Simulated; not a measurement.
# AgPbY, a composed functional: a self-consistent calculation at fixed positions

Program: an electronic-structure code (development build), plane waves with its own PAW datasets. The cell is a known structure type with other elements put in, at an estimated volume. It was generated, and needn't be a real material.

## Input

Lengths are in Å, energies in eV and positions fractional. Keys for the starting density, mixing and convergence are left out.

```yaml
crystal:
  lattice:
    - [0.0, 3.4277, 3.4277]
    - [3.4277, 0.0, 3.4277]
    - [3.4277, 3.4277, 0.0]
  atoms:
    - { symbol: Ag, position: [0.25, 0.25, 0.25] }
    - { symbol: Pb, position: [0.0, 0.0, 0.0] }
    - { symbol: "Y", position: [0.5, 0.5, 0.5] }
kpoints:
  mp_grid: { grid: [3, 3, 3], shift: [0, 0, 0] }
magnetization:
  spin_polarized: false
scf:
  occupations: { method: fermi_dirac }
hamiltonian:
  pseudopotentials: { kind: paw }
  xc: { exchange: pbe, correlation: pbe, exx: { coeff: 0.319 } }
basis:
  ecutwfc: 420
```

## Result

The hybrid ran on the mesh above. Its free energy and density were then corrected to a 5×5×5 mesh, by adding the change that a PBE run showed between the two meshes.

- Free energy: -23353.9884 eV per cell, -7784.6628 eV per atom (its zero depends on the PAW datasets)
- Valence electrons: 44
- k-points at the start of the run: 4
- Spin: not polarised

Electrons near each atom are the smooth valence density's integral over a sphere (radii in Å: Ag 1.40, Pb 1.40, Y 1.40). The spheres may overlap, only waves up to 11 Å⁻¹ are summed, and the values aren't ionic charges.

| Atom | Electrons |
|---|---|
| Ag 1 | 18.24 |
| Pb 2 | 12.13 |
| Y 3 | 8.71 |

Long-wave Fourier components of the smooth valence density, as the integral over the cell of the density times exp(-iG·r), in electrons:

| h k l | d, Å | Re | Im |
|---|---|---|---|
| 0 1 0 | 3.958 | 2.85 | -14.9 |
| 1 0 0 | 3.958 | 2.85 | -14.9 |
| 0 0 1 | 3.958 | 2.85 | -14.9 |
| 1 1 1 | 3.958 | 2.85 | 14.9 |
| 0 1 1 | 3.428 | 0.64 | 0.00 |
| 1 0 1 | 3.428 | 0.64 | 0.00 |
| 1 1 0 | 3.428 | 0.64 | 0.00 |
| 1 -1 0 | 2.424 | 20.1 | 0.00 |
| 0 1 -1 | 2.424 | 20.1 | 0.00 |
| 1 0 -1 | 2.424 | 20.1 | 0.00 |
| 1 2 1 | 2.424 | 20.1 | 0.00 |
| 2 1 1 | 2.424 | 20.1 | 0.00 |
| 1 1 2 | 2.424 | 20.1 | 0.00 |
| 0 1 2 | 2.067 | 1.41 | 8.65 |

This state isn't known to be the ground state.
